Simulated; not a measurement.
# CePb3, PBE: a self-consistent calculation at fixed positions

Program: an electronic-structure code (development build), plane waves with its own PAW datasets. The cell matches entry 1525520 of the Crystallography Open Database, at 0.994 times its volume per atom.

## Input

Lengths are in Å, energies in eV and positions fractional. Keys for the starting density, mixing and convergence are left out.

```yaml
crystal:
  lattice:
    - [4.864485, 0.0, 0.0]
    - [0.0, 4.864485, 0.0]
    - [0.0, 0.0, 4.864485]
  atoms:
    - { symbol: Ce, position: [0.0, 0.0, 0.0] }
    - { symbol: Pb, position: [0.0, 0.5, 0.5] }
    - { symbol: Pb, position: [0.5, 0.0, 0.5] }
    - { symbol: Pb, position: [0.5, 0.5, 0.0] }
kpoints:
  mp_grid: { grid: [4, 4, 4], shift: [0.0, 0.0, 0.0] }
magnetization:
  spin_polarized: false
scf:
  occupations: { method: cold, width: 0.1969 }
  lower_state_search: "off"
hamiltonian:
  pseudopotentials: { kind: paw }
  xc: pbe
basis:
  ecutwfc: 420
```

## Result

- Free energy: -42296.1658 eV per cell, -10574.0415 eV per atom (its zero depends on the PAW datasets)
- Energy extrapolated to zero smearing: -42296.1525 eV per cell
- Valence electrons: 54
- k-points at the start of the run: 10
- Spin: not polarised

Electrons near each atom are the smooth valence density's integral over a sphere (radii in Å: Ce 1.40, Pb 1.40). The spheres may overlap, only waves up to 11 Å⁻¹ are summed, and the values aren't ionic charges.

| Atom | Electrons |
|---|---|
| Ce 1 | 9.32 |
| Pb 2 | 12.07 |
| Pb 3 | 12.07 |
| Pb 4 | 12.07 |

Long-wave Fourier components of the smooth valence density, as its integral over the cell times exp(-iG·r), in electrons:

| h k l | d, Å | Re | Im |
|---|---|---|---|
| 0 0 1 | 4.864 | -2.70 | 0.00 |
| 0 1 0 | 4.864 | -2.70 | 0.00 |
| 1 0 0 | 4.864 | -2.70 | 0.00 |
| 0 1 1 | 3.440 | -3.00 | 0.00 |
| 0 1 -1 | 3.440 | -3.00 | 0.00 |
| 1 0 1 | 3.440 | -3.00 | 0.00 |
| 1 0 -1 | 3.440 | -3.00 | 0.00 |
| 1 1 0 | 3.440 | -3.00 | 0.00 |
| 1 -1 0 | 3.440 | -3.00 | 0.00 |
| 1 1 1 | 2.808 | 24.9 | 0.00 |
| 1 1 -1 | 2.808 | 24.9 | 0.00 |
| 1 -1 1 | 2.808 | 24.9 | 0.00 |
| 1 -1 -1 | 2.808 | 24.9 | 0.00 |
| 0 0 2 | 2.432 | 20.3 | 0.00 |

This state isn't known to be the ground state.
